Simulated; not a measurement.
# Au2MoSi2, PBE: a self-consistent calculation at fixed positions

Program: an electronic-structure code (development build), plane waves with its own PAW datasets. The cell is a known structure type with other elements put in, at an estimated volume. It was generated, and needn't be a real material.

## Input

Lengths are in Å, energies in eV and positions fractional. Keys for the starting density, mixing and convergence are left out.

```yaml
crystal:
  lattice:
    - [0.0, 4.120635, 0.0]
    - [4.120635, 0.0, 0.0]
    - [2.060317, 2.060317, -4.786261]
  atoms:
    - { symbol: Au, position: [0.75, 0.25, 0.5] }
    - { symbol: Au, position: [0.25, 0.75, 0.5] }
    - { symbol: Mo, position: [0.0, 0.0, 0.0] }
    - { symbol: Si, position: [0.39, 0.39, 0.22] }
    - { symbol: Si, position: [0.61, 0.61, 0.78] }
kpoints:
  mp_grid: { grid: [5, 5, 4], shift: [0.5, 0.5, 0.0] }
magnetization:
  spin_polarized: false
scf:
  occupations: { method: fermi_dirac }
  lower_state_search: "off"
hamiltonian:
  pseudopotentials: { kind: paw }
  xc: pbe
basis:
  ecutwfc: 420
```

## Result

- Free energy: -32523.5924 eV per cell, -6504.7185 eV per atom (its zero depends on the PAW datasets)
- Energy extrapolated to zero smearing: -32523.5059 eV per cell
- Valence electrons: 60
- k-points at the start of the run: 33
- Spin: not polarised

Electrons near each atom are the smooth valence density's integral over a sphere (radii in Å: Au 1.40, Mo 1.40, Si 1.40). The spheres may overlap, only waves up to 11 Å⁻¹ are summed, and the values aren't ionic charges.

| Atom | Electrons |
|---|---|
| Au 1 | 18.18 |
| Au 2 | 18.18 |
| Mo 3 | 12.28 |
| Si 4 | 3.94 |
| Si 5 | 3.94 |

Long-wave Fourier components of the smooth valence density, as its integral over the cell times exp(-iG·r), in electrons:

| h k l | d, Å | Re | Im |
|---|---|---|---|
| 0 0 1 | 4.786 | -19.1 | 0.00 |
| 0 1 1 | 3.785 | 6.65 | 0.00 |
| 1 0 1 | 3.785 | 6.65 | 0.00 |
| 0 1 0 | 3.785 | 6.65 | 0.00 |
| 1 0 0 | 3.785 | 6.65 | 0.00 |
| 1 1 1 | 2.914 | -13.3 | 0.00 |
| 1 -1 0 | 2.914 | -13.3 | 0.00 |
| 0 1 2 | 2.523 | 6.68 | 0.00 |
| 0 1 -1 | 2.523 | 6.68 | 0.00 |
| 1 0 2 | 2.523 | 6.68 | 0.00 |
| 1 0 -1 | 2.523 | 6.68 | 0.00 |
| 1 1 0 | 2.489 | 25.6 | 0.00 |
| 1 1 2 | 2.489 | 25.6 | 0.00 |
| 1 -1 1 | 2.489 | 25.6 | 0.00 |

This state isn't known to be the ground state.
